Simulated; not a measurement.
# BSc2C2MgN2Be2, a composed functional: a self-consistent calculation at fixed positions

Program: an electronic-structure code (development build), plane waves with its own PAW datasets. The cell is a stack of two films. It was generated, and needn't be a real material.

## Input

Lengths are in Å, energies in eV and positions fractional. Keys for the starting density, mixing and convergence are left out.

```yaml
crystal:
  lattice:
    - [5.822034, -0.000356, -0.003714]
    - [-0.840216, 2.985218, -0.005807]
    - [-0.003861, -0.01277, 5.99625]
  atoms:
    - { symbol: B, position: [0.098024, 0.045691, 0.118119] }
    - { symbol: Sc, position: [0.297415, 0.627804, 0.475205] }
    - { symbol: Sc, position: [0.740466, 0.358117, 0.314637] }
    - { symbol: C, position: [0.815245, 0.884001, 0.084599] }
    - { symbol: C, position: [0.343789, 0.170714, 0.240115] }
    - { symbol: Mg, position: [0.177032, 0.833448, 0.864226] }
    - { symbol: "N", position: [0.531096, 0.035247, 0.723782] }
    - { symbol: "N", position: [0.028079, 0.161319, 0.662954] }
    - { symbol: Be, position: [0.81584, 0.079717, 0.860959] }
    - { symbol: Be, position: [0.527095, 0.509434, 0.898443] }
kpoints:
  mp_grid: { grid: [3, 6, 3], shift: [0.0, 0.5, 0.0] }
magnetization:
  spin_polarized: false
scf:
  occupations: { method: methfessel_paxton, width: 0.2075 }
  lower_state_search: "off"
hamiltonian:
  pseudopotentials: { kind: paw }
  xc: { exchange: r2scan, correlation: pbesol }
basis:
  ecutwfc: 500
```

## Result

- Free energy: -7838.8677 eV per cell, -783.8868 eV per atom (its zero depends on the PAW datasets)
- Energy extrapolated to zero smearing: -7838.8652 eV per cell
- Valence electrons: 57
- k-points at the start of the run: 27
- Spin: not polarised

Electrons near each atom are the smooth valence density's integral over a sphere (radii in Å: B 1.15, Sc 1.40, C 1.06, Mg 1.40, N 1.02, Be 1.31). The spheres may overlap, only waves up to 11 Å⁻¹ are summed, and the values aren't ionic charges.

| Atom | Electrons |
|---|---|
| B 1 | 3.48 |
| Sc 2 | 10.09 |
| Sc 3 | 9.85 |
| C 4 | 4.30 |
| C 5 | 4.03 |
| Mg 6 | 10.12 |
| N 7 | 4.98 |
| N 8 | 4.96 |
| Be 9 | 3.78 |
| Be 10 | 2.27 |

Long-wave Fourier components of the smooth valence density, as its integral over the cell times exp(-iG·r), in electrons:

| h k l | d, Å | Re | Im |
|---|---|---|---|
| 0 0 1 | 5.996 | -2.90 | 0.24 |
| 1 0 0 | 5.604 | 1.36 | -7.01 |
| 1 0 -1 | 4.099 | -3.63 | -0.64 |
| 1 0 1 | 4.090 | 13.5 | 5.07 |
| 0 0 2 | 2.998 | -5.55 | 6.26 |
| 1 -1 0 | 2.993 | -7.66 | -3.11 |
| 0 1 0 | 2.985 | 5.10 | 0.84 |
| 2 0 0 | 2.802 | -11.0 | -2.35 |
| 1 -1 1 | 2.681 | 1.80 | -10.1 |
| 0 1 -1 | 2.677 | 14.6 | -4.56 |
| 1 -1 -1 | 2.674 | 6.64 | -5.39 |
| 0 1 1 | 2.668 | 2.40 | 12.5 |
| 1 0 -2 | 2.646 | -2.31 | -4.59 |
| 1 0 2 | 2.641 | 5.22 | -7.23 |

This state isn't known to be the ground state.
